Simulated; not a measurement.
# NBiCa3, r2SCAN: a self-consistent calculation at fixed positions

Program: an electronic-structure code (development build), plane waves with its own PAW datasets. The cell is a known structure type with other elements put in, at an estimated volume, with no exact symmetry. It was generated, and needn't be a real material.

## Input

Lengths are in Å, energies in eV and positions fractional. Keys for the starting density, mixing and convergence are left out.

```yaml
crystal:
  lattice:
    - [4.88533003, 0.07153152, 0.11068654]
    - [0.07153152, 4.93985491, -0.05362751]
    - [0.11068654, -0.05362751, 5.10728056]
  atoms:
    - { symbol: "N", position: [0.544133, 0.528054, 0.473002] }
    - { symbol: Bi, position: [0.946843, 0.991265, 0.040565] }
    - { symbol: Ca, position: [0.051372, 0.515155, 0.500376] }
    - { symbol: Ca, position: [0.425605, 0.01826, 0.490768] }
    - { symbol: Ca, position: [0.501308, 0.494326, 0.964103] }
kpoints:
  mp_grid: { grid: [4, 4, 4], shift: [0.0, 0.0, 0.5] }
magnetization:
  spin_polarized: false
scf:
  occupations: { method: fermi_dirac }
  lower_state_search: "off"
hamiltonian:
  pseudopotentials: { kind: paw }
  xc: r2scan
basis:
  ecutwfc: 500
```

## Result

- Free energy: -18265.7206 eV per cell, -3653.1441 eV per atom (its zero depends on the PAW datasets)
- Energy extrapolated to zero smearing: -18265.7205 eV per cell
- Valence electrons: 50
- k-points at the start of the run: 32
- Spin: not polarised

Electrons near each atom are the smooth valence density's integral over a sphere (radii in Å: N 1.02, Bi 1.40, Ca 1.40). The spheres may overlap, only waves up to 11 Å⁻¹ are summed, and the values aren't ionic charges.

| Atom | Electrons |
|---|---|
| N 1 | 4.71 |
| Bi 2 | 12.99 |
| Ca 3 | 8.52 |
| Ca 4 | 8.48 |
| Ca 5 | 8.44 |

Long-wave Fourier components of the smooth valence density, as the integral over the cell of the density times exp(-iG·r), in electrons:

| h k l | d, Å | Re | Im |
|---|---|---|---|
| 0 0 1 | 5.103 | -1.06 | -2.50 |
| 0 1 0 | 4.937 | -0.57 | 1.05 |
| 1 0 0 | 4.880 | -0.65 | -0.69 |
| 1 0 1 | 3.608 | 6.84 | 4.19 |
| 0 1 -1 | 3.588 | 6.75 | 3.20 |
| 1 1 0 | 3.524 | 6.95 | 2.30 |
| 0 1 1 | 3.509 | 7.08 | -3.77 |
| 1 0 -1 | 3.450 | 5.00 | 9.22 |
| 1 -1 0 | 3.420 | 7.67 | -0.18 |
| 1 1 1 | 2.922 | 19.6 | 3.32 |
| 1 -1 1 | 2.905 | 19.2 | 2.95 |
| 1 1 -1 | 2.878 | 18.7 | 4.81 |
| 1 -1 -1 | 2.781 | 17.8 | 4.58 |
| 0 0 2 | 2.551 | 22.5 | 0.49 |

This state isn't known to be the ground state.
